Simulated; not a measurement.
# BaTe2, PBE: a self-consistent calculation at fixed positions

Program: an electronic-structure code (development build), plane waves with its own PAW datasets. The cell is a crystal's, with a point defect. It was generated, and needn't be a real material.

## Input

Lengths are in Å, energies in eV and positions fractional. Keys for the starting density, mixing and convergence are left out.

```yaml
crystal:
  lattice:
    - [-3.752755, 6.971598, 3.636785]
    - [3.617819, 0.019173, 3.463504]
    - [3.590197, 3.381123, 0.046794]
  atoms:
    - { symbol: Ba, position: [0.507721, 0.479024, 0.973141] }
    - { symbol: Te, position: [0.248858, 0.736402, 0.53287] }
    - { symbol: Te, position: [0.757903, 0.228896, 0.509903] }
kpoints:
  mp_grid: { grid: [2, 4, 5], shift: [0.0, 0.0, 0.5] }
magnetization:
  spin_polarized: false
scf:
  occupations: { method: fermi_dirac }
  lower_state_search: "off"
hamiltonian:
  pseudopotentials: { kind: paw }
  xc: pbe
basis:
  ecutwfc: 420
```

## Result

- Free energy: -19910.6740 eV per cell, -6636.8913 eV per atom (its zero depends on the PAW datasets)
- Energy extrapolated to zero smearing: -19910.5440 eV per cell
- Valence electrons: 42
- k-points at the start of the run: 22
- Spin: not polarised

Electrons near each atom are the smooth valence density's integral over a sphere (radii in Å: Ba 1.40, Te 1.40). The spheres may overlap, only waves up to 11 Å⁻¹ are summed, and the values aren't ionic charges.

| Atom | Electrons |
|---|---|
| Ba 1 | 7.35 |
| Te 2 | 13.97 |
| Te 3 | 13.98 |

Long-wave Fourier components of the smooth valence density, as its integral over the cell times exp(-iG·r), in electrons:

| h k l | d, Å | Re | Im |
|---|---|---|---|
| 1 0 0 | 8.323 | -7.46 | 0.39 |
| 0 1 1 | 4.314 | -7.61 | -1.61 |
| 0 1 0 | 4.163 | -4.70 | -0.65 |
| 2 0 0 | 4.162 | -18.2 | 0.48 |
| 1 0 1 | 4.092 | -4.15 | -0.83 |
| 1 1 1 | 4.059 | -18.1 | 2.40 |
| 1 -1 0 | 4.023 | -17.9 | 2.08 |
| 0 0 1 | 3.981 | -17.7 | 3.95 |
| 1 -1 -1 | 3.637 | 25.9 | -1.48 |
| 1 1 0 | 3.481 | 25.3 | 2.21 |
| 2 0 1 | 3.426 | 24.8 | -3.38 |
| 2 -1 0 | 3.249 | -5.26 | 1.12 |
| 1 0 -1 | 3.238 | -5.68 | 0.64 |
| 2 1 1 | 3.218 | -2.85 | -0.86 |

This state isn't known to be the ground state.
